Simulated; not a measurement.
# Pt3Lu, r2SCAN: a self-consistent calculation at fixed positions

Program: an electronic-structure code (development build), plane waves with its own PAW datasets. The cell matches entry 1523563 of the Crystallography Open Database, at 1.030 times its volume per atom.

## Input

Lengths are in Å, energies in eV and positions fractional. Keys for the starting density, mixing and convergence are left out.

```yaml
crystal:
  lattice:
    - [4.06701369, 0.0, 0.0]
    - [0.0, 4.06701369, 0.0]
    - [0.0, 0.0, 4.06701369]
  atoms:
    - { symbol: Pt, position: [0.0, 0.5, 0.5] }
    - { symbol: Pt, position: [0.5, 0.0, 0.5] }
    - { symbol: Pt, position: [0.5, 0.5, 0.0] }
    - { symbol: Lu, position: [0.0, 0.0, 0.0] }
kpoints:
  mp_grid: { grid: [5, 5, 5], shift: [0.5, 0.5, 0.5] }
magnetization:
  spin_polarized: false
scf:
  occupations: { method: fermi_dirac }
  lower_state_search: "off"
hamiltonian:
  pseudopotentials: { kind: paw }
  xc: r2scan
basis:
  ecutwfc: 500
```

## Result

- Free energy: -52358.5959 eV per cell, -13089.6490 eV per atom (its zero depends on the PAW datasets)
- Energy extrapolated to zero smearing: -52358.5520 eV per cell
- Valence electrons: 79
- k-points at the start of the run: 10
- Spin: not polarised

Electrons near each atom are the smooth valence density's integral over a sphere (radii in Å: Pt 1.40, Lu 1.40). The spheres may overlap, only waves up to 11 Å⁻¹ are summed, and the values aren't ionic charges.

| Atom | Electrons |
|---|---|
| Pt 1 | 17.05 |
| Pt 2 | 17.05 |
| Pt 3 | 17.05 |
| Lu 4 | 23.12 |

Long-wave Fourier components of the smooth valence density, as its integral over the cell times exp(-iG·r), in electrons:

| h k l | d, Å | Re | Im |
|---|---|---|---|
| 0 0 1 | 4.067 | 6.37 | 0.00 |
| 0 1 0 | 4.067 | 6.37 | 0.00 |
| 1 0 0 | 4.067 | 6.37 | 0.00 |
| 0 1 1 | 2.876 | 6.32 | 0.00 |
| 0 1 -1 | 2.876 | 6.32 | 0.00 |
| 1 0 1 | 2.876 | 6.32 | 0.00 |
| 1 0 -1 | 2.876 | 6.32 | 0.00 |
| 1 1 0 | 2.876 | 6.32 | 0.00 |
| 1 -1 0 | 2.876 | 6.32 | 0.00 |
| 1 1 1 | 2.348 | 39.1 | 0.00 |
| 1 1 -1 | 2.348 | 39.1 | 0.00 |
| 1 -1 1 | 2.348 | 39.1 | 0.00 |
| 1 -1 -1 | 2.348 | 39.1 | 0.00 |
| 0 0 2 | 2.034 | 32.4 | 0.00 |

This state isn't known to be the ground state.
